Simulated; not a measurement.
# F6KYCs2, HSE06: a self-consistent calculation at fixed positions

Program: an electronic-structure code (development build), plane waves with its own PAW datasets. The cell matches entry 1539460 of the Crystallography Open Database, at 0.976 times its volume per atom.

## Input

Lengths are in Å, energies in eV and positions fractional. Keys for the starting density, mixing and convergence are left out.

```yaml
crystal:
  lattice:
    - [0.0, 4.68415, 4.68415]
    - [4.68415, 0.0, 4.68415]
    - [4.68415, 4.68415, 0.0]
  atoms:
    - { symbol: F, position: [0.775, 0.225, 0.225] }
    - { symbol: F, position: [0.225, 0.775, 0.225] }
    - { symbol: F, position: [0.225, 0.775, 0.775] }
    - { symbol: F, position: [0.775, 0.225, 0.775] }
    - { symbol: F, position: [0.225, 0.225, 0.775] }
    - { symbol: F, position: [0.775, 0.775, 0.225] }
    - { symbol: K, position: [0.5, 0.5, 0.5] }
    - { symbol: "Y", position: [0.0, 0.0, 0.0] }
    - { symbol: Cs, position: [0.25, 0.25, 0.25] }
    - { symbol: Cs, position: [0.75, 0.75, 0.75] }
kpoints:
  mp_grid: { grid: [2, 2, 2], shift: [0, 0, 0] }
magnetization:
  spin_polarized: false
scf:
  occupations: { method: fermi_dirac }
hamiltonian:
  pseudopotentials: { kind: paw }
  xc: hse06
basis:
  ecutwfc: 420
```

## Result

The hybrid ran on the mesh above. Its free energy and density were then corrected to a 4×4×4 mesh, by adding the change that a PBE run showed between the two meshes.

- Free energy: -21607.1381 eV per cell, -2160.7138 eV per atom (its zero depends on the PAW datasets)
- Valence electrons: 80
- k-points at the start of the run: 3
- Spin: not polarised

Electrons near each atom are the smooth valence density's integral over a sphere (radii in Å: F 0.96, K 1.40, Y 1.40, Cs 1.40). The spheres may overlap, only waves up to 11 Å⁻¹ are summed, and the values aren't ionic charges.

| Atom | Electrons |
|---|---|
| F 1 | 6.77 |
| F 2 | 6.77 |
| F 3 | 6.77 |
| F 4 | 6.77 |
| F 5 | 6.77 |
| F 6 | 6.77 |
| K 7 | 7.89 |
| Y 8 | 9.31 |
| Cs 9 | 6.69 |
| Cs 10 | 6.69 |

Long-wave Fourier components of the smooth valence density, as its integral over the cell times exp(-iG·r), in electrons:

| h k l | d, Å | Re | Im |
|---|---|---|---|
| 0 0 1 | 5.409 | 7.23 | 0.00 |
| 0 1 0 | 5.409 | 7.23 | 0.00 |
| 1 0 0 | 5.409 | 7.23 | 0.00 |
| 1 1 1 | 5.409 | 7.23 | 0.00 |
| 0 1 1 | 4.684 | 17.1 | 0.00 |
| 1 0 1 | 4.684 | 17.1 | 0.00 |
| 1 1 0 | 4.684 | 17.1 | 0.00 |
| 0 1 -1 | 3.312 | 7.98 | 0.00 |
| 1 0 -1 | 3.312 | 7.98 | 0.00 |
| 1 1 2 | 3.312 | 7.98 | 0.00 |
| 1 2 1 | 3.312 | 7.98 | 0.00 |
| 1 -1 0 | 3.312 | 7.98 | 0.00 |
| 2 1 1 | 3.312 | 7.98 | 0.00 |
| 0 1 2 | 2.825 | -1.38 | 0.00 |

This state isn't known to be the ground state.
